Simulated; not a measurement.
# AgSb2F12, PBE: a self-consistent calculation at fixed positions

Program: an electronic-structure code (development build), plane waves with its own PAW datasets. The cell is a slab in vacuum. It was generated, and needn't be a real material.

## Input

Lengths are in Å, energies in eV and positions fractional. Keys for the starting density, mixing and convergence are left out.

```yaml
crystal:
  lattice:
    - [5.430317, 0.0, 0.0]
    - [2.098796, -4.793705, 0.0]
    - [0.0, 0.0, 23.77235938]
  atoms:
    - { symbol: Ag, position: [0.876482, 0.368549, 0.62156433] }
    - { symbol: Sb, position: [0.276269, 0.645114, 0.51713236] }
    - { symbol: Sb, position: [0.007002, 0.247461, 0.35472837] }
    - { symbol: F, position: [0.491558, 0.263604, 0.51515644] }
    - { symbol: F, position: [0.826199, 0.628474, 0.35916209] }
    - { symbol: F, position: [0.578353, 0.604312, 0.5678195] }
    - { symbol: F, position: [0.237059, 0.029112, 0.66696216] }
    - { symbol: F, position: [0.994094, 0.592016, 0.48703281] }
    - { symbol: F, position: [0.295464, 0.302336, 0.38716393] }
    - { symbol: F, position: [0.411038, 0.719061, 0.45746582] }
    - { symbol: F, position: [0.87586, 0.136167, 0.4108614] }
    - { symbol: F, position: [0.155803, 0.557928, 0.5898739] }
    - { symbol: F, position: [0.66799, 0.137646, 0.64251275] }
    - { symbol: F, position: [0.109783, 0.980532, 0.53931082] }
    - { symbol: F, position: [0.219383, 0.858993, 0.33303784] }
kpoints:
  mp_grid: { grid: [4, 4, 1], shift: [0.0, 0.5, 0.0] }
magnetization:
  spin_polarized: false
scf:
  occupations: { method: fermi_dirac }
hamiltonian:
  pseudopotentials: { kind: paw }
  xc: pbe
basis:
  ecutwfc: 420
```

## Result

- Free energy: -30249.8155 eV per cell, -2016.6544 eV per atom (its zero depends on the PAW datasets)
- Energy extrapolated to zero smearing: -30249.7043 eV per cell
- Valence electrons: 133
- k-points at the start of the run: 8
- Spin: not polarised

Electrons near each atom are the smooth valence density's integral over a sphere (radii in Å: Ag 1.40, Sb 1.40, F 0.96). The spheres may overlap, only waves up to 11 Å⁻¹ are summed, and the values aren't ionic charges.

| Atom | Electrons |
|---|---|
| Ag 1 | 17.77 |
| Sb 2 | 15.41 |
| Sb 3 | 14.31 |
| F 4 | 6.75 |
| F 5 | 6.72 |
| F 6 | 6.75 |
| F 7 | 6.45 |
| F 8 | 6.78 |
| F 9 | 6.72 |
| F 10 | 6.86 |
| F 11 | 6.82 |
| F 12 | 6.72 |
| F 13 | 6.52 |
| F 14 | 6.87 |
| F 15 | 6.65 |

Long-wave Fourier components of the smooth valence density, as the integral over the cell of the density times exp(-iG·r), in electrons:

| h k l | d, Å | Re | Im |
|---|---|---|---|
| 0 0 1 | 23.772 | -104 | 1.40 |
| 0 0 2 | 11.886 | 38.5 | -5.90 |
| 0 0 3 | 7.924 | 17.2 | 12.6 |
| 0 0 4 | 5.943 | -31.0 | -16.9 |
| 1 0 0 | 4.974 | 22.6 | -13.9 |
| 1 0 1 | 4.869 | -20.4 | 5.73 |
| 1 0 -1 | 4.869 | -7.32 | 19.8 |
| 0 1 0 | 4.794 | -16.9 | -10.8 |
| 0 0 5 | 4.755 | 7.06 | 15.2 |
| 0 1 1 | 4.699 | 21.8 | 0.38 |
| 0 1 -1 | 4.699 | 14.1 | 7.25 |
| 1 0 2 | 4.589 | 2.18 | -4.66 |
| 1 0 -2 | 4.589 | -13.6 | -19.0 |
| 1 1 0 | 4.459 | 17.5 | -20.8 |

This state isn't known to be the ground state.
